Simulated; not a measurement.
# YbF, a composed functional: a self-consistent calculation at fixed positions

Program: an electronic-structure code (development build), plane waves with its own PAW datasets. The cell is a known structure type with other elements put in, then strained and with its atoms displaced. It was generated, and needn't be a real material.

## Input

Lengths are in Å, energies in eV and positions fractional. Keys for the starting density, mixing and convergence are left out.

```yaml
crystal:
  lattice:
    - [0.0464, 2.558209, 2.546614]
    - [2.576627, -0.006522, 2.599536]
    - [2.558925, 2.593429, 0.011181]
  atoms:
    - { symbol: Yb, position: [0.019776, 0.989265, 0.95675] }
    - { symbol: F, position: [0.522573, 0.515791, 0.486467] }
kpoints:
  mp_grid: { grid: [6, 6, 6], shift: [0.0, 0.0, 0.5] }
magnetization:
  spin_polarized: false
scf:
  occupations: { method: fermi_dirac }
  lower_state_search: "off"
hamiltonian:
  pseudopotentials: { kind: paw }
  xc: { exchange: rpbe, correlation: lyp }
basis:
  ecutwfc: 420
```

## Result

- Free energy: -14609.4245 eV per cell, -7304.7123 eV per atom (its zero depends on the PAW datasets)
- Energy extrapolated to zero smearing: -14609.4008 eV per cell
- Valence electrons: 31
- k-points at the start of the run: 108
- Spin: not polarised

Electrons near each atom are the smooth valence density's integral over a sphere (radii in Å: Yb 1.40, F 0.96). The spheres may overlap, only waves up to 11 Å⁻¹ are summed, and the values aren't ionic charges.

| Atom | Electrons |
|---|---|
| Yb 1 | 22.14 |
| F 2 | 6.71 |

Long-wave Fourier components of the smooth valence density, as its integral over the cell times exp(-iG·r), in electrons:

| h k l | d, Å | Re | Im |
|---|---|---|---|
| 0 1 0 | 2.990 | 11.1 | 1.65 |
| 1 1 1 | 2.980 | 10.7 | 4.36 |
| 0 0 1 | 2.962 | 10.4 | 3.95 |
| 1 0 0 | 2.908 | 10.8 | -1.25 |
| 1 0 1 | 2.579 | 19.8 | 1.91 |
| 1 1 0 | 2.567 | 19.7 | -2.03 |
| 0 1 1 | 2.544 | 18.9 | 4.86 |
| 0 1 -1 | 1.834 | 14.2 | -2.86 |
| 1 2 1 | 1.830 | 13.9 | 2.09 |
| 1 1 2 | 1.821 | 13.1 | 4.76 |
| 2 1 1 | 1.804 | 13.9 | -0.08 |
| 1 -1 0 | 1.801 | 13.9 | -2.16 |
| 1 0 -1 | 1.784 | 13.0 | -4.81 |
| 1 2 0 | 1.563 | 5.91 | 1.04 |

This state isn't known to be the ground state.
